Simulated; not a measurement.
# Cd2Br6Cs2, r2SCAN: a self-consistent calculation at fixed positions

Program: an electronic-structure code (development build), plane waves with its own PAW datasets. The cell matches entry 1534491 of the Crystallography Open Database, at 0.990 times its volume per atom.

## Input

Lengths are in Å, energies in eV and positions fractional. Keys for the starting density, mixing and convergence are left out.

```yaml
crystal:
  lattice:
    - [3.403903, 5.89573, 0.0]
    - [-3.403903, 5.89573, 0.0]
    - [0.0, 0.0, 5.850926]
  atoms:
    - { symbol: Cd, position: [0.0, 0.0, 0.0] }
    - { symbol: Cd, position: [0.0, 0.0, 0.5] }
    - { symbol: Br, position: [0.19, 0.62, 0.25] }
    - { symbol: Br, position: [0.38, 0.81, 0.75] }
    - { symbol: Br, position: [0.19, 0.19, 0.25] }
    - { symbol: Br, position: [0.81, 0.38, 0.75] }
    - { symbol: Br, position: [0.62, 0.19, 0.25] }
    - { symbol: Br, position: [0.81, 0.81, 0.75] }
    - { symbol: Cs, position: [0.6667, 0.6666, 0.25] }
    - { symbol: Cs, position: [0.3334, 0.3333, 0.75] }
kpoints:
  mp_grid: { grid: [3, 3, 3], shift: [0.0, 0.0, 0.0] }
magnetization:
  spin_polarized: false
scf:
  occupations: { method: fermi_dirac, width: 0.0664 }
  lower_state_search: "off"
hamiltonian:
  pseudopotentials: { kind: paw }
  xc: r2scan
basis:
  ecutwfc: 500
```

## Result

- Free energy: -44675.1984 eV per cell, -4467.5198 eV per atom (its zero depends on the PAW datasets)
- Energy extrapolated to zero smearing: -44675.1984 eV per cell
- Valence electrons: 100
- k-points at the start of the run: 8
- Spin: not polarised

Electrons near each atom are the smooth valence density's integral over a sphere (radii in Å: Cd 1.40, Br 1.40, Cs 1.40). The spheres may overlap, only waves up to 11 Å⁻¹ are summed, and the values aren't ionic charges.

| Atom | Electrons |
|---|---|
| Cd 1 | 18.81 |
| Cd 2 | 18.81 |
| Br 3 | 6.27 |
| Br 4 | 6.27 |
| Br 5 | 6.28 |
| Br 6 | 6.28 |
| Br 7 | 6.28 |
| Br 8 | 6.28 |
| Cs 9 | 6.76 |
| Cs 10 | 6.76 |

Long-wave Fourier components of the smooth valence density, as its integral over the cell times exp(-iG·r), in electrons:

| h k l | d, Å | Re | Im |
|---|---|---|---|
| 0 1 0 | 5.896 | 28.9 | 0.00 |
| 1 0 0 | 5.896 | 28.9 | 0.00 |
| 1 1 0 | 5.896 | 28.9 | 0.00 |
| 0 1 1 | 4.153 | -1.92 | 0.00 |
| 0 1 -1 | 4.153 | 1.92 | 0.00 |
| 1 0 1 | 4.153 | -1.92 | 0.00 |
| 1 0 -1 | 4.153 | 1.92 | 0.00 |
| 1 1 1 | 4.153 | 1.92 | 0.00 |
| 1 1 -1 | 4.153 | -1.92 | 0.00 |
| 1 -1 0 | 3.404 | 30.5 | 0.00 |
| 2 1 0 | 3.404 | 30.5 | 0.00 |
| 1 2 0 | 3.404 | 30.5 | 0.00 |
| 0 2 0 | 2.948 | 15.9 | 0.00 |
| 2 0 0 | 2.948 | 15.9 | 0.00 |

This state isn't known to be the ground state.
